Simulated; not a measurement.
# Ni2O4Hg4, r2SCAN +U: a self-consistent calculation at fixed positions

Program: an electronic-structure code (development build), plane waves with its own PAW datasets. The cell is a known structure type with other elements put in, at an estimated volume. It was generated, and needn't be a real material.

## Input

Lengths are in Å, energies in eV and positions fractional. Keys for the starting density, mixing and convergence are left out.

```yaml
crystal:
  lattice:
    - [2.3858394, 4.7264475, -5.18399143]
    - [4.7716788, 0.0, 0.0]
    - [-2.3858394, 1.57548183, 5.18399143]
  atoms:
    - { symbol: Ni, position: [0.0, 0.0, 0.0], spin: 2.0 }
    - { symbol: Ni, position: [0.5, 0.0, 0.5], spin: -2.0 }
    - { symbol: O, position: [0.31865, 0.8627, 0.04405], spin: 0.0 }
    - { symbol: O, position: [0.81865, 0.8627, 0.54405], spin: 0.0 }
    - { symbol: O, position: [0.18135, 0.1373, 0.45595], spin: 0.0 }
    - { symbol: O, position: [0.68135, 0.1373, 0.95595], spin: 0.0 }
    - { symbol: Hg, position: [0.32121, 0.35758, 0.03637], spin: 0.0 }
    - { symbol: Hg, position: [0.82121, 0.35758, 0.53637], spin: 0.0 }
    - { symbol: Hg, position: [0.17879, 0.64242, 0.46363], spin: 0.0 }
    - { symbol: Hg, position: [0.67879, 0.64242, 0.96363], spin: 0.0 }
kpoints:
  mp_grid: { grid: [3, 4, 4], shift: [0.0, 0.5, 0.0] }
magnetization:
  spin_polarized: true
scf:
  occupations: { method: fermi_dirac }
hamiltonian:
  pseudopotentials: { kind: paw }
  xc: r2scan
  hubbard:
    projectors: all-electron-ortho-atomic
    sites:
      - { species: Ni, l: d, u_eff: 3.44 }
      - { species: O, l: p, u_eff: 2.95 }
basis:
  ecutwfc: 500
```

## Result

- Free energy: -69262.7860 eV per cell, -6926.2786 eV per atom (its zero depends on the PAW datasets)
- Energy extrapolated to zero smearing: -69262.7485 eV per cell
- Valence electrons: 140
- k-points at the start of the run: 24
- Spin: collinear
- Total spin moment of the cell: about 0.0 μB

Electrons near each atom are the smooth valence density's integral over a sphere (radii in Å: Ni 1.38, O 0.95, Hg 1.40). The spheres may overlap, only waves up to 11 Å⁻¹ are summed, and the values aren't ionic charges. The spin moments are the program's own, from other spheres that don't overlap.

| Atom | Electrons | Spin moment, μB |
|---|---|---|
| Ni 1 | 17.11 | 1.68 |
| Ni 2 | 17.11 | -1.68 |
| O 3 | 5.60 | 0.01 |
| O 4 | 5.60 | -0.01 |
| O 5 | 5.60 | -0.01 |
| O 6 | 5.60 | 0.01 |
| Hg 7 | 18.47 | 0.00 |
| Hg 8 | 18.47 | 0.00 |
| Hg 9 | 18.47 | 0.00 |
| Hg 10 | 18.47 | 0.00 |

Long-wave Fourier components of the smooth valence density, as its integral over the cell times exp(-iG·r), in electrons:

| h k l | d, Å | Re | Im |
|---|---|---|---|
| 1 0 -1 | 5.184 | 14.1 | 0.00 |
| 0 1 0 | 4.335 | 5.24 | 0.00 |
| 1 1 -1 | 4.335 | 5.24 | 0.00 |
| 2 0 0 | 3.015 | -16.5 | 0.00 |
| 1 0 1 | 3.015 | -16.5 | 0.00 |
| 2 1 -2 | 2.799 | 53.3 | 0.00 |
| 1 -1 -1 | 2.799 | 53.3 | 0.00 |
| 1 -1 1 | 2.629 | 53.1 | 0.00 |
| 2 1 0 | 2.629 | 53.1 | 0.00 |
| 2 0 -2 | 2.592 | -30.1 | 0.00 |
| 1 2 -1 | 2.386 | 79.0 | 0.00 |
| 2 -1 0 | 2.345 | 17.4 | 0.00 |
| 3 1 -1 | 2.345 | 17.4 | 0.00 |
| 0 1 -2 | 2.345 | 17.4 | 0.00 |

This state isn't known to be the ground state.
